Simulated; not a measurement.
# ZnPt, PBE: a self-consistent calculation at fixed positions

Program: an electronic-structure code (development build), plane waves with its own PAW datasets. The cell is a known structure type with other elements put in, at an estimated volume. It was generated, and needn't be a real material.

## Input

Lengths are in Å, energies in eV and positions fractional. Keys for the starting density, mixing and convergence are left out.

```yaml
crystal:
  lattice:
    - [0.0, 2.84332, 2.84332]
    - [2.84332, 0.0, 2.84332]
    - [2.84332, 2.84332, 0.0]
  atoms:
    - { symbol: Zn, position: [0.25, 0.25, 0.25] }
    - { symbol: Pt, position: [0.0, 0.0, 0.0] }
kpoints:
  mp_grid: { grid: [6, 6, 6], shift: [0.0, 0.0, 0.0] }
magnetization:
  spin_polarized: false
scf:
  occupations: { method: gaussian, width: 0.1292 }
  lower_state_search: "off"
hamiltonian:
  pseudopotentials: { kind: paw }
  xc: pbe
basis:
  ecutwfc: 420
```

## Result

- Free energy: -15841.3315 eV per cell, -7920.6657 eV per atom (its zero depends on the PAW datasets)
- Energy extrapolated to zero smearing: -15841.3294 eV per cell
- Valence electrons: 30
- k-points at the start of the run: 16
- Spin: not polarised

Electrons near each atom are the smooth valence density's integral over a sphere (radii in Å: Zn 1.40, Pt 1.40). The spheres may overlap, only waves up to 11 Å⁻¹ are summed, and the values aren't ionic charges.

| Atom | Electrons |
|---|---|
| Zn 1 | 11.49 |
| Pt 2 | 16.94 |

Long-wave Fourier components of the smooth valence density, as its integral over the cell times exp(-iG·r), in electrons:

| h k l | d, Å | Re | Im |
|---|---|---|---|
| 1 1 1 | 3.283 | 11.7 | 8.81 |
| 0 0 1 | 3.283 | 11.7 | -8.81 |
| 0 1 0 | 3.283 | 11.7 | -8.81 |
| 1 0 0 | 3.283 | 11.7 | -8.81 |
| 0 1 1 | 2.843 | 2.17 | 0.00 |
| 1 0 1 | 2.843 | 2.17 | 0.00 |
| 1 1 0 | 2.843 | 2.17 | 0.00 |
| 1 1 2 | 2.010 | 12.9 | 0.00 |
| 1 -1 0 | 2.010 | 12.9 | 0.00 |
| 0 1 -1 | 2.010 | 12.9 | 0.00 |
| 1 0 -1 | 2.010 | 12.9 | 0.00 |
| 1 2 1 | 2.010 | 12.9 | 0.00 |
| 2 1 1 | 2.010 | 12.9 | 0.00 |
| 0 2 1 | 1.715 | 4.70 | 5.52 |

This state isn't known to be the ground state.
